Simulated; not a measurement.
# In2HgLu4, r2SCAN: a self-consistent calculation at fixed positions

Program: an electronic-structure code (development build), plane waves with its own PAW datasets. The cell is a known structure type with other elements put in, at an estimated volume. It was generated, and needn't be a real material.

## Input

Lengths are in Å, energies in eV and positions fractional. Keys for the starting density, mixing and convergence are left out.

```yaml
crystal:
  lattice:
    - [0.0, 5.867933, 0.0]
    - [5.867933, 0.0, 0.0]
    - [2.933967, 2.933967, -5.866985]
  atoms:
    - { symbol: In, position: [0.75, 0.25, 0.5] }
    - { symbol: Hg, position: [0.0, 0.0, 0.0] }
    - { symbol: Lu, position: [0.365, 0.405, 0.73] }
    - { symbol: Lu, position: [0.595, 0.095, 0.27] }
    - { symbol: Lu, position: [0.905, 0.865, 0.73] }
    - { symbol: Lu, position: [0.135, 0.635, 0.27] }
    - { symbol: In, position: [0.5, 0.5, 0.0] }
kpoints:
  mp_grid: { grid: [4, 4, 3], shift: [0.5, 0.5, 0.5] }
magnetization:
  spin_polarized: false
scf:
  occupations: { method: fermi_dirac }
  lower_state_search: "off"
hamiltonian:
  pseudopotentials: { kind: paw }
  xc: r2scan
basis:
  ecutwfc: 500
```

## Result

- Free energy: -84019.3788 eV per cell, -12002.7684 eV per atom (its zero depends on the PAW datasets)
- Energy extrapolated to zero smearing: -84019.2682 eV per cell
- Valence electrons: 146
- k-points at the start of the run: 24
- Spin: not polarised

Electrons near each atom are the smooth valence density's integral over a sphere (radii in Å: In 1.40, Hg 1.40, Lu 1.40). The spheres may overlap, only waves up to 11 Å⁻¹ are summed, and the values aren't ionic charges.

| Atom | Electrons |
|---|---|
| In 1 | 11.99 |
| Hg 2 | 19.00 |
| Lu 3 | 23.00 |
| Lu 4 | 23.00 |
| Lu 5 | 23.00 |
| Lu 6 | 23.00 |
| In 7 | 11.99 |

Long-wave Fourier components of the smooth valence density, as its integral over the cell times exp(-iG·r), in electrons:

| h k l | d, Å | Re | Im |
|---|---|---|---|
| 0 0 1 | 5.867 | 6.35 | 0.00 |
| 0 1 0 | 5.248 | 6.21 | -2.59 |
| 0 1 1 | 5.248 | 6.21 | 2.59 |
| 1 0 0 | 5.248 | 6.21 | 2.59 |
| 1 0 1 | 5.248 | 6.21 | -2.59 |
| 1 -1 0 | 4.149 | 14.1 | 0.00 |
| 1 1 1 | 4.149 | 14.1 | 0.00 |
| 1 -1 1 | 3.388 | 30.7 | 71.3 |
| 1 -1 -1 | 3.388 | 30.7 | -71.3 |
| 1 1 0 | 3.388 | 30.7 | 71.3 |
| 1 1 2 | 3.388 | 30.6 | -71.3 |
| 0 1 2 | 3.255 | 5.16 | -13.1 |
| 1 0 2 | 3.255 | 5.16 | 13.1 |
| 0 1 -1 | 3.255 | 5.16 | 13.1 |

This state isn't known to be the ground state.
